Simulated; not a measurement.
# SrB6, a composed functional: a self-consistent calculation at fixed positions

Program: an electronic-structure code (development build), plane waves with its own PAW datasets. The cell matches entry 5910016 of the Crystallography Open Database, at 1.047 times its volume per atom.

## Input

Lengths are in Å, energies in eV and positions fractional. Keys for the starting density, mixing and convergence are left out.

```yaml
crystal:
  lattice:
    - [4.255034, 0.0, 0.0]
    - [0.0, 4.255034, 0.0]
    - [0.0, 0.0, 4.255034]
  atoms:
    - { symbol: Sr, position: [0.0, 0.0, 0.0] }
    - { symbol: B, position: [0.5, 0.5, 0.207] }
    - { symbol: B, position: [0.5, 0.5, 0.793] }
    - { symbol: B, position: [0.207, 0.5, 0.5] }
    - { symbol: B, position: [0.793, 0.5, 0.5] }
    - { symbol: B, position: [0.5, 0.207, 0.5] }
    - { symbol: B, position: [0.5, 0.793, 0.5] }
kpoints:
  mp_grid: { grid: [3, 3, 3], shift: [0, 0, 0] }
magnetization:
  spin_polarized: false
scf:
  occupations: { method: cold, width: 0.0269 }
hamiltonian:
  pseudopotentials: { kind: paw }
  xc: { preset: r2scan0, exx: 0.337 }
basis:
  ecutwfc: 500
```

## Result

The hybrid ran on the mesh above. Its free energy and density were then corrected to a 4×4×4 mesh, by adding the change that an r2SCAN run showed between the two meshes.

- Free energy: -4497.6201 eV per cell, -642.5172 eV per atom (its zero depends on the PAW datasets)
- Valence electrons: 28
- k-points at the start of the run: 4
- Spin: not polarised

Electrons near each atom are the smooth valence density's integral over a sphere (radii in Å: Sr 1.40, B 1.15). The spheres may overlap, only waves up to 11 Å⁻¹ are summed, and the values aren't ionic charges.

| Atom | Electrons |
|---|---|
| Sr 1 | 7.98 |
| B 2 | 3.47 |
| B 3 | 3.47 |
| B 4 | 3.47 |
| B 5 | 3.47 |
| B 6 | 3.47 |
| B 7 | 3.47 |

Long-wave Fourier components of the smooth valence density, as its integral over the cell times exp(-iG·r), in electrons:

| h k l | d, Å | Re | Im |
|---|---|---|---|
| 0 0 1 | 4.255 | -0.84 | 0.00 |
| 0 1 0 | 4.255 | -0.84 | 0.00 |
| 1 0 0 | 4.255 | -0.84 | 0.00 |
| 0 1 1 | 3.009 | 5.92 | 0.00 |
| 0 1 -1 | 3.009 | 5.92 | 0.00 |
| 1 0 1 | 3.009 | 5.92 | 0.00 |
| 1 0 -1 | 3.009 | 5.92 | 0.00 |
| 1 1 0 | 3.009 | 5.92 | 0.00 |
| 1 -1 0 | 3.009 | 5.92 | 0.00 |
| 1 1 1 | 2.457 | 5.13 | 0.00 |
| 1 1 -1 | 2.457 | 5.13 | 0.00 |
| 1 -1 1 | 2.457 | 5.13 | 0.00 |
| 1 -1 -1 | 2.457 | 5.13 | 0.00 |
| 0 0 2 | 2.127 | 4.07 | 0.00 |

This state isn't known to be the ground state.
